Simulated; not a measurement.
# Cs2F2, a composed functional: a self-consistent calculation at fixed positions

Program: an electronic-structure code (development build), plane waves with its own PAW datasets. The cell is strained, with displaced atoms. It was generated, and needn't be a real material.

## Input

Lengths are in Å, energies in eV and positions fractional. Keys for the starting density, mixing and convergence are left out.

```yaml
crystal:
  lattice:
    - [-3.070093, 6.126783, 3.077029]
    - [3.067244, 0.004924, 3.064332]
    - [3.068255, 3.060517, 0.003912]
  atoms:
    - { symbol: Cs, position: [0.996917, 0.99564, 0.003555] }
    - { symbol: Cs, position: [0.499507, 0.474367, 0.020676] }
    - { symbol: F, position: [0.239474, 0.752778, 0.492422] }
    - { symbol: F, position: [0.743263, 0.25475, 0.499183] }
kpoints:
  mp_grid: { grid: [2, 3, 3], shift: [0, 0, 0] }
magnetization:
  spin_polarized: false
scf:
  occupations: { method: fermi_dirac }
hamiltonian:
  pseudopotentials: { kind: paw }
  xc:
    exchange: pbe
    correlation: pbe
    exx: { coeff: 0.365, omega: 0.236 }
basis:
  ecutwfc: 420
```

## Result

The hybrid ran on the mesh above. Its free energy and density were then corrected to a 3×5×5 mesh, by adding the change that a PBE run showed between the two meshes.

- Free energy: -12977.0502 eV per cell, -3244.2626 eV per atom (its zero depends on the PAW datasets)
- Valence electrons: 32
- k-points at the start of the run: 10
- Spin: not polarised

Electrons near each atom are the smooth valence density's integral over a sphere (radii in Å: Cs 1.40, F 0.96). The spheres may overlap, only waves up to 11 Å⁻¹ are summed, and the values aren't ionic charges.

| Atom | Electrons |
|---|---|
| Cs 1 | 6.70 |
| Cs 2 | 6.70 |
| F 3 | 6.72 |
| F 4 | 6.72 |

Long-wave Fourier components of the smooth valence density, as the integral over the cell of the density times exp(-iG·r), in electrons:

| h k l | d, Å | Re | Im |
|---|---|---|---|
| 1 0 0 | 7.088 | 0.17 | 0.12 |
| 0 1 1 | 3.700 | 0.35 | -0.11 |
| 0 1 0 | 3.693 | -0.02 | -0.56 |
| 1 0 1 | 3.689 | -0.38 | 0.49 |
| 2 0 0 | 3.544 | -4.11 | -1.14 |
| 1 1 1 | 3.542 | -4.16 | -0.46 |
| 0 0 1 | 3.536 | -4.23 | -0.92 |
| 1 -1 0 | 3.534 | -4.21 | -1.60 |
| 1 -1 -1 | 3.068 | 17.8 | 0.55 |
| 1 1 0 | 3.066 | 17.7 | 1.01 |
| 2 0 1 | 3.061 | 17.6 | 1.20 |
| 2 1 1 | 2.815 | -0.55 | -0.04 |
| 1 0 -1 | 2.814 | 0.12 | -0.23 |
| 2 -1 0 | 2.811 | -0.16 | 0.40 |

This state isn't known to be the ground state.
